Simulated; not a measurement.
# Hf2Pt2, a composed functional: a self-consistent calculation at fixed positions

Program: an electronic-structure code (development build), plane waves with its own PAW datasets. The cell is strained, with displaced atoms. It was generated, and needn't be a real material.

## Input

Lengths are in Å, energies in eV and positions fractional. Keys for the starting density, mixing and convergence are left out.

```yaml
crystal:
  lattice:
    - [6.410565, -0.124345, 0.142123]
    - [-0.062173, 3.265777, 0.067767]
    - [0.071061, 0.067767, 3.29829]
  atoms:
    - { symbol: Hf, position: [0.006501, 0.992073, 0.013964] }
    - { symbol: Hf, position: [0.507082, 0.998246, 0.008102] }
    - { symbol: Pt, position: [0.251224, 0.513434, 0.495788] }
    - { symbol: Pt, position: [0.748115, 0.492738, 0.498161] }
kpoints:
  mp_grid: { grid: [3, 6, 6], shift: [0.5, 0.0, 0.0] }
magnetization:
  spin_polarized: false
scf:
  occupations: { method: fermi_dirac }
  lower_state_search: "off"
hamiltonian:
  pseudopotentials: { kind: paw }
  xc: { exchange: slater, correlation: none }
basis:
  ecutwfc: 420
```

## Result

- Free energy: -54599.5471 eV per cell, -13649.8868 eV per atom (its zero depends on the PAW datasets)
- Energy extrapolated to zero smearing: -54599.4892 eV per cell
- Valence electrons: 88
- k-points at the start of the run: 56
- Spin: not polarised

Electrons near each atom are the smooth valence density's integral over a sphere (radii in Å: Hf 1.40, Pt 1.40). The spheres may overlap, only waves up to 11 Å⁻¹ are summed, and the values aren't ionic charges.

| Atom | Electrons |
|---|---|
| Hf 1 | 24.14 |
| Hf 2 | 24.17 |
| Pt 3 | 17.20 |
| Pt 4 | 17.21 |

Long-wave Fourier components of the smooth valence density, as its integral over the cell times exp(-iG·r), in electrons:

| h k l | d, Å | Re | Im |
|---|---|---|---|
| 1 0 0 | 6.402 | -0.31 | 0.08 |
| 0 0 1 | 3.294 | 13.2 | -3.02 |
| 0 1 0 | 3.262 | 13.3 | 1.58 |
| 2 0 0 | 3.201 | 13.1 | -3.20 |
| 1 0 1 | 2.984 | -0.02 | -0.57 |
| 1 -1 0 | 2.954 | -1.24 | -0.63 |
| 1 0 -1 | 2.877 | 0.34 | 0.68 |
| 1 1 0 | 2.861 | 1.57 | 0.69 |
| 0 1 1 | 2.369 | 45.3 | -1.13 |
| 2 0 1 | 2.349 | 44.5 | -4.02 |
| 2 -1 0 | 2.332 | 44.3 | -2.90 |
| 0 1 -1 | 2.270 | 43.0 | 2.16 |
| 2 0 -1 | 2.246 | 42.6 | -0.67 |
| 2 1 0 | 2.241 | 42.4 | -1.73 |

This state isn't known to be the ground state.
